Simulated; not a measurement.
# Mn2Sb2S4Br2, r2SCAN: a self-consistent calculation at fixed positions

Program: an electronic-structure code (development build), plane waves with its own PAW datasets. The cell is strained, with displaced atoms. It was generated, and needn't be a real material.

## Input

Lengths are in Å, energies in eV and positions fractional. Keys for the starting density, mixing and convergence are left out.

```yaml
crystal:
  lattice:
    - [-0.087165, 3.891529, 0.01492]
    - [6.333559, -2.089146, 0.023353]
    - [0.119487, -0.040918, -9.699586]
  atoms:
    - { symbol: Mn, position: [0.989923, 0.998271, 0.500646], spin: 4.5 }
    - { symbol: Sb, position: [0.295307, 0.579294, 0.807792] }
    - { symbol: Sb, position: [0.721933, 0.416631, 0.191864] }
    - { symbol: S, position: [0.909481, 0.83895, 0.7564] }
    - { symbol: S, position: [0.09483, 0.149038, 0.245473] }
    - { symbol: Br, position: [0.389789, 0.738271, 0.428808] }
    - { symbol: Br, position: [0.627405, 0.264083, 0.573684] }
    - { symbol: S, position: [0.381189, 0.717765, 0.052147] }
    - { symbol: S, position: [0.636449, 0.269388, 0.945692] }
    - { symbol: Mn, position: [0.023247, 0.995304, 0.999112], spin: -4.5 }
kpoints:
  mp_grid: { grid: [5, 3, 2], shift: [0.0, 0.5, 0.0] }
magnetization:
  spin_polarized: true
scf:
  occupations: { method: fermi_dirac }
hamiltonian:
  pseudopotentials: { kind: paw }
  xc: r2scan
basis:
  ecutwfc: 500
```

## Result

- Free energy: -30022.6826 eV per cell, -3002.2683 eV per atom (its zero depends on the PAW datasets)
- Energy extrapolated to zero smearing: -30022.6822 eV per cell
- Valence electrons: 98
- k-points at the start of the run: 16
- Spin: collinear
- Total spin moment of the cell: about 0.0 μB

Electrons near each atom are the smooth valence density's integral over a sphere (radii in Å: Mn 1.40, Sb 1.40, S 1.32, Br 1.40). The spheres may overlap, only waves up to 11 Å⁻¹ are summed, and the values aren't ionic charges. The spin moments are the program's own, from other spheres that don't overlap.

| Atom | Electrons | Spin moment, μB |
|---|---|---|
| Mn 1 | 13.86 | 4.36 |
| Sb 2 | 12.90 | -0.01 |
| Sb 3 | 12.86 | -0.01 |
| S 4 | 5.37 | -0.01 |
| S 5 | 5.34 | -0.01 |
| Br 6 | 6.15 | 0.05 |
| Br 7 | 6.13 | 0.05 |
| S 8 | 5.33 | -0.03 |
| S 9 | 5.32 | -0.03 |
| Mn 10 | 13.88 | -4.34 |

Long-wave Fourier components of the smooth valence density, as its integral over the cell times exp(-iG·r), in electrons:

| h k l | d, Å | Re | Im |
|---|---|---|---|
| 0 0 1 | 9.700 | 9.24 | 0.31 |
| 0 1 0 | 6.285 | 7.56 | 0.39 |
| 0 1 1 | 5.292 | -18.9 | -0.15 |
| 0 1 -1 | 5.258 | 3.04 | 0.35 |
| 0 0 2 | 4.850 | 12.2 | 0.11 |
| 0 1 2 | 3.853 | 22.2 | 0.85 |
| 0 1 -2 | 3.826 | 40.5 | 0.38 |
| 1 -1 0 | 3.763 | 14.6 | -0.72 |
| 1 0 0 | 3.668 | 13.3 | -0.18 |
| 1 -1 -1 | 3.520 | 9.38 | -3.12 |
| 1 -1 1 | 3.497 | -12.3 | -1.49 |
| 1 0 -1 | 3.437 | -11.3 | -1.56 |
| 1 0 1 | 3.425 | 9.50 | -2.88 |
| 0 0 3 | 3.233 | -15.2 | 0.36 |

This state isn't known to be the ground state.
